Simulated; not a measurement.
# NCH5, a composed functional: a self-consistent calculation at fixed positions

Program: an electronic-structure code (development build), plane waves with its own PAW datasets. The system is an isolated atom, molecule or cluster in a periodic box.

## Input

Lengths are in Å, energies in eV and positions fractional. Keys for the starting density, mixing and convergence are left out.

```yaml
crystal:
  lattice:
    - [11.079465, 0.0, 0.0]
    - [0.0, 11.003049, 0.0]
    - [0.0, 0.0, 10.557669]
  atoms:
    - { symbol: "N", position: [0.46286149, 0.417856578, 0.508257646] }
    - { symbol: C, position: [0.510160534, 0.542186083, 0.517641155] }
    - { symbol: H, position: [0.403462431, 0.406264485, 0.576597077] }
    - { symbol: H, position: [0.421209951, 0.416088062, 0.423402923] }
    - { symbol: H, position: [0.519467865, 0.58107396, 0.426439428] }
    - { symbol: H, position: [0.596537569, 0.540008582, 0.568071644] }
    - { symbol: H, position: [0.44741977, 0.593735515, 0.574068565] }
kpoints:
  mp_grid: { grid: [1, 1, 1], shift: [0.0, 0.0, 0.0] }
magnetization:
  spin_polarized: false
scf:
  occupations: { method: fermi_dirac }
  lower_state_search: "off"
hamiltonian:
  pseudopotentials: { kind: paw }
  xc: { exchange: r2scan, correlation: pbe }
basis:
  ecutwfc: 500
```

## Result

- Free energy: -717.8200 eV per cell, -102.5457 eV per atom (its zero depends on the PAW datasets)
- Energy extrapolated to zero smearing: -717.8200 eV per cell
- Valence electrons: 14
- k-points at the start of the run: 1
- Spin: not polarised

Electrons near each atom are the smooth valence density's integral over a sphere (radii in Å: N 1.02, C 1.06, H 0.66). The spheres may overlap, only waves up to 11 Å⁻¹ are summed, and the values aren't ionic charges.

| Atom | Electrons |
|---|---|
| N 1 | 5.54 |
| C 2 | 4.76 |
| H 3 | 1.04 |
| H 4 | 1.00 |
| H 5 | 0.93 |
| H 6 | 0.89 |
| H 7 | 0.92 |

Long-wave Fourier components of the smooth valence density, as its integral over the cell times exp(-iG·r), in electrons:

| h k l | d, Å | Re | Im |
|---|---|---|---|
| 1 0 0 | 11.079 | -12.9 | -1.41 |
| 0 1 0 | 11.003 | -12.1 | -1.25 |
| 0 0 1 | 10.558 | -13.0 | 1.09 |
| 1 1 0 | 7.807 | 10.1 | 2.19 |
| 1 -1 0 | 7.807 | 12.2 | 0.00 |
| 1 0 1 | 7.643 | 12.1 | 0.36 |
| 1 0 -1 | 7.643 | 12.0 | 2.26 |
| 0 1 1 | 7.618 | 11.2 | 0.28 |
| 0 1 -1 | 7.618 | 11.3 | 2.20 |
| 1 1 1 | 6.277 | -9.33 | -1.31 |
| 1 1 -1 | 6.277 | -9.51 | -2.94 |
| 1 -1 1 | 6.277 | -11.5 | 0.93 |
| 1 -1 -1 | 6.277 | -11.3 | -0.78 |
| 2 0 0 | 5.540 | 10.1 | 2.43 |

This state isn't known to be the ground state.
